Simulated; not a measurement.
# Y6Na2C6, revPBE: a self-consistent calculation at fixed positions

Program: an electronic-structure code (development build), plane waves with its own PAW datasets. The cell is disordered. It was generated, and needn't be a real material.

## Input

Lengths are in Å, energies in eV and positions fractional. Keys for the starting density, mixing and convergence are left out.

```yaml
crystal:
  lattice:
    - [6.341423, 0.785416, 0.42767]
    - [0.249737, 6.996766, 0.104445]
    - [-0.239567, -0.147859, 6.069605]
  atoms:
    - { symbol: "Y", position: [0.829622, 0.202959, 0.028477] }
    - { symbol: "Y", position: [0.044524, 0.956426, 0.559956] }
    - { symbol: "Y", position: [0.373309, 0.151286, 0.860744] }
    - { symbol: "Y", position: [0.490309, 0.998599, 0.342529] }
    - { symbol: "Y", position: [0.709894, 0.342099, 0.523803] }
    - { symbol: "Y", position: [0.673358, 0.752552, 0.758159] }
    - { symbol: Na, position: [0.181335, 0.82014, 0.062898] }
    - { symbol: Na, position: [0.192168, 0.384275, 0.470274] }
    - { symbol: C, position: [0.527454, 0.459236, 0.890879] }
    - { symbol: C, position: [0.125965, 0.393099, 0.088127] }
    - { symbol: C, position: [0.35533, 0.50853, 0.159319] }
    - { symbol: C, position: [0.810049, 0.855878, 0.116641] }
    - { symbol: C, position: [0.521435, 0.635818, 0.334713] }
    - { symbol: C, position: [0.906244, 0.594569, 0.124941] }
kpoints:
  mp_grid: { grid: [3, 3, 3], shift: [0.5, 0.0, 0.0] }
magnetization:
  spin_polarized: false
scf:
  occupations: { method: fermi_dirac }
  lower_state_search: "off"
hamiltonian:
  pseudopotentials: { kind: paw }
  xc: revpbe
basis:
  ecutwfc: 420
```

## Result

- Free energy: -27592.6296 eV per cell, -1970.9021 eV per atom (its zero depends on the PAW datasets)
- Energy extrapolated to zero smearing: -27592.4567 eV per cell
- Valence electrons: 108
- k-points at the start of the run: 14
- Spin: not polarised

Electrons near each atom are the smooth valence density's integral over a sphere (radii in Å: Y 1.40, Na 1.40, C 1.06). The spheres may overlap, only waves up to 11 Å⁻¹ are summed, and the values aren't ionic charges.

| Atom | Electrons |
|---|---|
| Y 1 | 8.98 |
| Y 2 | 8.94 |
| Y 3 | 9.07 |
| Y 4 | 9.09 |
| Y 5 | 9.02 |
| Y 6 | 8.95 |
| Na 7 | 8.57 |
| Na 8 | 8.50 |
| C 9 | 3.47 |
| C 10 | 3.48 |
| C 11 | 3.42 |
| C 12 | 3.48 |
| C 13 | 3.36 |
| C 14 | 3.35 |

Long-wave Fourier components of the smooth valence density, as its integral over the cell times exp(-iG·r), in electrons:

| h k l | d, Å | Re | Im |
|---|---|---|---|
| 0 1 0 | 6.912 | 5.69 | -5.79 |
| 1 0 0 | 6.321 | -5.00 | 1.13 |
| 0 0 1 | 6.074 | 3.48 | -3.73 |
| 1 1 0 | 5.085 | 0.31 | -0.48 |
| 0 1 -1 | 4.597 | -1.42 | 1.86 |
| 0 1 1 | 4.529 | 3.83 | 7.64 |
| 1 0 1 | 4.439 | -3.53 | -3.32 |
| 1 -1 0 | 4.334 | 2.88 | -2.31 |
| 1 0 -1 | 4.322 | 8.29 | 2.25 |
| 1 1 1 | 3.919 | 7.05 | 1.66 |
| 1 1 -1 | 3.879 | -0.89 | 4.35 |
| 1 -1 1 | 3.575 | 3.09 | 9.95 |
| 1 -1 -1 | 3.482 | -12.0 | -15.1 |
| 0 2 0 | 3.456 | -2.29 | 13.3 |

This state isn't known to be the ground state.
